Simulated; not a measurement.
# Nb2N2, PBE +U with spin-orbit coupling: a self-consistent calculation at fixed positions

Program: an electronic-structure code (development build), plane waves with its own PAW datasets. The cell matches entry 9008683 of the Crystallography Open Database, at 1.041 times its volume per atom.

## Input

Lengths are in Å, energies in eV and positions fractional. Keys for the starting density, mixing and convergence are left out.

```yaml
crystal:
  lattice:
    - [2.38289545, 4.76579091, 2.38289545]
    - [2.38289545, 0.0, 2.38289545]
    - [-2.38289545, 0.0, 2.38289545]
  atoms:
    - { symbol: Nb, position: [0.0, 0.0, 0.0], spin: 1, spin_axis: [-0.70711, 0.0, 0.70711] }
    - { symbol: Nb, position: [0.5, 0.0, 0.5], spin: 1, spin_axis: [-0.70711, 0.0, 0.70711] }
    - { symbol: "N", position: [0.0, 0.5, 0.5] }
    - { symbol: "N", position: [0.5, 0.5, 0.0] }
kpoints:
  mp_grid: { grid: [4, 6, 5], shift: [0.0, 0.5, 0.0] }
magnetization:
  noncollinear: true
  spin_orbit: true
scf:
  occupations: { method: fermi_dirac }
hamiltonian:
  pseudopotentials: { kind: paw_fr }
  xc: pbe
  hubbard:
    projectors: all-electron-ortho-atomic
    sites: [{ species: Nb, l: d, u_eff: 3.76 }]
basis:
  ecutwfc: 420
```

## Result

- Free energy: -9869.0093 eV per cell, -2467.2523 eV per atom (its zero depends on the PAW datasets)
- Energy extrapolated to zero smearing: -9868.9770 eV per cell
- Valence electrons: 36
- k-points at the start of the run: 120 (the crystal's symmetry wasn't imposed)
- Spin: spinor wavefunctions
- Total spin moment of the cell: about (0.0, 0.0, 0.0) μB

Electrons near each atom are the smooth valence density's integral over a sphere (radii in Å: Nb 1.40, N 1.02). The spheres may overlap, only waves up to 11 Å⁻¹ are summed, and the values aren't ionic charges. The spin moments are the program's own, under a smooth weight round each atom that overlaps its neighbours', so an atom can show some of a neighbour's spin and they needn't add up to the total.

| Atom | Electrons | Spin moment (x, y, z), μB |
|---|---|---|
| Nb 1 | 11.11 | 0.01, 1.08, 0.01 |
| Nb 2 | 11.11 | -0.01, -1.08, -0.01 |
| N 3 | 4.82 | 0.00, -0.04, 0.00 |
| N 4 | 4.82 | 0.00, 0.04, 0.00 |

Eigenvalues of the Hubbard occupation matrices (spin and orbital together):

- Nb 1 4d: 0.15 0.15 0.15 0.25 0.27 0.28 0.29 0.39 0.85 0.89
- Nb 2 4d: 0.15 0.15 0.15 0.25 0.27 0.28 0.29 0.39 0.85 0.89

Long-wave Fourier components of the smooth valence density, as its integral over the cell times exp(-iG·r), in electrons:

| h k l | d, Å | Re | Im |
|---|---|---|---|
| 0 1 0 | 2.752 | 5.81 | 0.00 |
| 1 0 1 | 2.752 | 5.81 | 0.00 |
| 1 0 -1 | 2.752 | 5.81 | 0.00 |
| 2 1 0 | 2.752 | 5.81 | 0.00 |
| 2 0 0 | 2.383 | 15.1 | 0.00 |
| 1 1 1 | 2.383 | 15.5 | 0.00 |
| 1 1 -1 | 2.383 | 15.5 | 0.00 |
| 1 -1 1 | 1.685 | 7.93 | 0.00 |
| 1 -1 -1 | 1.685 | 7.93 | 0.00 |
| 3 1 1 | 1.685 | 7.93 | 0.00 |
| 3 1 -1 | 1.685 | 7.93 | 0.00 |
| 0 0 2 | 1.685 | 7.86 | 0.00 |
| 2 2 0 | 1.685 | 7.86 | 0.00 |
| 2 -1 0 | 1.437 | 1.22 | 0.00 |

This state isn't known to be the ground state.
